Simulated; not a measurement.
# Ta2Cr6, LDA: a self-consistent calculation at fixed positions

Program: an electronic-structure code (development build), plane waves with its own PAW datasets. The cell is a known structure type with other elements put in, at an estimated volume. It was generated, and needn't be a real material.

## Input

Lengths are in Å, energies in eV and positions fractional. Keys for the starting density, mixing and convergence are left out.

```yaml
crystal:
  lattice:
    - [5.23262916, 0.0, 0.0]
    - [0.0, 4.35026476, 0.0]
    - [0.0, 0.0, 4.63754599]
  atoms:
    - { symbol: Ta, position: [0.0, 0.0, 0.667] }
    - { symbol: Ta, position: [0.5, 0.5, 0.333] }
    - { symbol: Cr, position: [0.25, 0.0, 0.167], spin: 3, spin_axis: [-0.79837, 0.57537, -0.17763] }
    - { symbol: Cr, position: [0.75, 0.0, 0.167], spin: 3, spin_axis: [0.00847, -0.9925, -0.12192] }
    - { symbol: Cr, position: [0.75, 0.5, 0.833], spin: 3, spin_axis: [-0.55896, 0.61918, 0.55153] }
    - { symbol: Cr, position: [0.25, 0.5, 0.833], spin: 3, spin_axis: [-0.01331, 0.17809, 0.98393] }
    - { symbol: Cr, position: [0.0, 0.5, 0.333], spin: 3, spin_axis: [0.67324, 0.35068, 0.65097] }
    - { symbol: Cr, position: [0.5, 0.0, 0.667], spin: 3, spin_axis: [0.28569, 0.95295, 0.10129] }
kpoints:
  mp_grid: { grid: [4, 4, 4], shift: [0.5, 0.0, 0.5] }
magnetization:
  noncollinear: true
  spin_orbit: false
scf:
  occupations: { method: fermi_dirac }
hamiltonian:
  pseudopotentials: { kind: paw }
  xc: lda
basis:
  ecutwfc: 420
```

## Result

- Free energy: -39299.5147 eV per cell, -4912.4393 eV per atom (its zero depends on the PAW datasets)
- Energy extrapolated to zero smearing: -39299.2732 eV per cell
- Valence electrons: 110
- k-points at the start of the run: 48
- Spin: spinor wavefunctions, with every site's spin moment under 0.01 μB

Electrons near each atom are the smooth valence density's integral over a sphere (radii in Å: Ta 1.40, Cr 1.40). The spheres may overlap, only waves up to 11 Å⁻¹ are summed, and the values aren't ionic charges.

| Atom | Electrons |
|---|---|
| Ta 1 | 11.65 |
| Ta 2 | 11.65 |
| Cr 3 | 13.84 |
| Cr 4 | 13.84 |
| Cr 5 | 13.84 |
| Cr 6 | 13.84 |
| Cr 7 | 13.85 |
| Cr 8 | 13.85 |

Long-wave Fourier components of the smooth valence density, as its integral over the cell times exp(-iG·r), in electrons:

| h k l | d, Å | Re | Im |
|---|---|---|---|
| 0 0 1 | 4.638 | 2.08 | 0.00 |
| 1 0 1 | 3.471 | 0.00 | -4.48 |
| 1 0 -1 | 3.471 | 0.00 | 4.48 |
| 1 1 0 | 3.345 | -5.28 | 0.00 |
| 1 -1 0 | 3.345 | -5.28 | 0.00 |
| 0 1 1 | 3.173 | 0.00 | -4.72 |
| 0 1 -1 | 3.173 | 0.00 | 4.72 |
| 1 1 1 | 2.713 | 2.93 | 0.00 |
| 1 1 -1 | 2.713 | 2.93 | 0.00 |
| 1 -1 1 | 2.713 | 2.93 | 0.00 |
| 1 -1 -1 | 2.713 | 2.93 | 0.00 |
| 2 0 0 | 2.616 | -5.99 | 0.00 |
| 0 0 2 | 2.319 | -27.7 | 0.00 |
| 2 0 1 | 2.279 | -26.9 | 0.00 |

This state isn't known to be the ground state.
